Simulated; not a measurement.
# KMgF3, a composed functional: a self-consistent calculation at fixed positions

Program: an electronic-structure code (development build), plane waves with its own PAW datasets. The cell is a known structure type with other elements put in, at an estimated volume, with no exact symmetry. It was generated, and needn't be a real material.

## Input

Lengths are in Å, energies in eV and positions fractional. Keys for the starting density, mixing and convergence are left out.

```yaml
crystal:
  lattice:
    - [4.00219545, 0.00014181, -0.00383491]
    - [0.00014181, 4.00281901, -0.00051997]
    - [-0.00383491, -0.00051997, 3.99459805]
  atoms:
    - { symbol: K, position: [0.503632, 0.453132, 0.530447] }
    - { symbol: Mg, position: [0.99498, 0.94457, 0.967113] }
    - { symbol: F, position: [0.458793, 0.995879, 0.017265] }
    - { symbol: F, position: [0.97523, 0.461898, 0.990063] }
    - { symbol: F, position: [0.981873, 0.988234, 0.5096] }
kpoints:
  mp_grid: { grid: [5, 5, 5], shift: [0.0, 0.5, 0.0] }
magnetization:
  spin_polarized: false
scf:
  occupations: { method: cold, width: 0.0242 }
  lower_state_search: "off"
hamiltonian:
  pseudopotentials: { kind: paw }
  xc: { exchange: { pbe: 0.11, slater: 0.89 }, correlation: lyp }
basis:
  ecutwfc: 420
```

## Result

- Free energy: -5750.3119 eV per cell, -1150.0624 eV per atom (its zero depends on the PAW datasets)
- Energy extrapolated to zero smearing: -5750.3119 eV per cell
- Valence electrons: 40
- k-points at the start of the run: 63
- Spin: not polarised

Electrons near each atom are the smooth valence density's integral over a sphere (radii in Å: K 1.40, Mg 1.40, F 0.96). The spheres may overlap, only waves up to 11 Å⁻¹ are summed, and the values aren't ionic charges.

| Atom | Electrons |
|---|---|
| K 1 | 7.85 |
| Mg 2 | 10.12 |
| F 3 | 6.70 |
| F 4 | 6.70 |
| F 5 | 6.71 |

Long-wave Fourier components of the smooth valence density, as its integral over the cell times exp(-iG·r), in electrons:

| h k l | d, Å | Re | Im |
|---|---|---|---|
| 0 1 0 | 4.003 | 7.77 | 0.01 |
| 1 0 0 | 4.002 | 7.90 | 0.45 |
| 0 0 1 | 3.995 | 7.72 | 2.90 |
| 1 1 0 | 2.830 | 6.20 | 1.27 |
| 1 -1 0 | 2.830 | 5.91 | -4.24 |
| 1 0 -1 | 2.830 | 6.57 | -2.79 |
| 0 1 -1 | 2.828 | 5.79 | 2.24 |
| 0 1 1 | 2.827 | 5.48 | 2.06 |
| 1 0 1 | 2.825 | 5.95 | 0.69 |
| 1 1 -1 | 2.311 | -10.2 | -4.99 |
| 1 -1 -1 | 2.311 | -11.7 | -4.05 |
| 1 -1 1 | 2.308 | -10.7 | 0.73 |
| 1 1 1 | 2.308 | -11.6 | -0.23 |
| 0 2 0 | 2.001 | 18.3 | 7.95 |

This state isn't known to be the ground state.
